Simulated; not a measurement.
# F2, r2SCAN: a self-consistent calculation at fixed positions

Program: an electronic-structure code (development build), plane waves with its own PAW datasets. The system is an isolated atom, molecule or cluster in a periodic box.

## Input

Lengths are in Å, energies in eV and positions fractional. Keys for the starting density, mixing and convergence are left out.

```yaml
crystal:
  lattice:
    - [10.342348, 0.0, 0.0]
    - [0.0, 10.303887, 0.0]
    - [0.0, 0.0, 11.225073]
  atoms:
    - { symbol: F, position: [0.426755, 0.211205, 0.031631] }
    - { symbol: F, position: [0.476885, 0.131012, 0.095101] }
kpoints:
  mp_grid: { grid: [1, 1, 1], shift: [0.0, 0.0, 0.0] }
magnetization:
  spin_polarized: false
scf:
  occupations: { method: fermi_dirac }
  lower_state_search: "off"
hamiltonian:
  pseudopotentials: { kind: paw }
  xc: r2scan
basis:
  ecutwfc: 500
```

## Result

- Free energy: -1612.6852 eV per cell, -806.3426 eV per atom (its zero depends on the PAW datasets)
- Energy extrapolated to zero smearing: -1612.6852 eV per cell
- Valence electrons: 14
- k-points at the start of the run: 1
- Spin: not polarised

Electrons near each atom are the smooth valence density's integral over a sphere (radii in Å: F 0.96). The spheres may overlap, only waves up to 11 Å⁻¹ are summed, and the values aren't ionic charges.

| Atom | Electrons |
|---|---|
| F 1 | 7.15 |
| F 2 | 7.15 |

Long-wave Fourier components of the smooth valence density, as its integral over the cell times exp(-iG·r), in electrons:

| h k l | d, Å | Re | Im |
|---|---|---|---|
| 0 0 1 | 11.225 | 12.4 | -5.21 |
| 1 0 0 | 10.342 | -12.9 | -4.02 |
| 0 1 0 | 10.304 | 6.28 | -11.6 |
| 1 0 1 | 7.606 | -12.5 | 1.19 |
| 1 0 -1 | 7.606 | -10.2 | -8.60 |
| 0 1 1 | 7.591 | 1.30 | -13.3 |
| 0 1 -1 | 7.591 | 9.37 | -7.53 |
| 1 1 0 | 7.300 | -9.49 | 9.24 |
| 1 -1 0 | 7.300 | -2.34 | -12.0 |
| 1 1 1 | 6.119 | -5.05 | 11.9 |
| 1 1 -1 | 6.119 | -11.6 | 4.56 |
| 1 -1 1 | 6.119 | -5.95 | -8.87 |
| 1 -1 -1 | 6.119 | 2.59 | -12.5 |
| 0 0 2 | 5.612 | 8.28 | -8.47 |

This state isn't known to be the ground state.
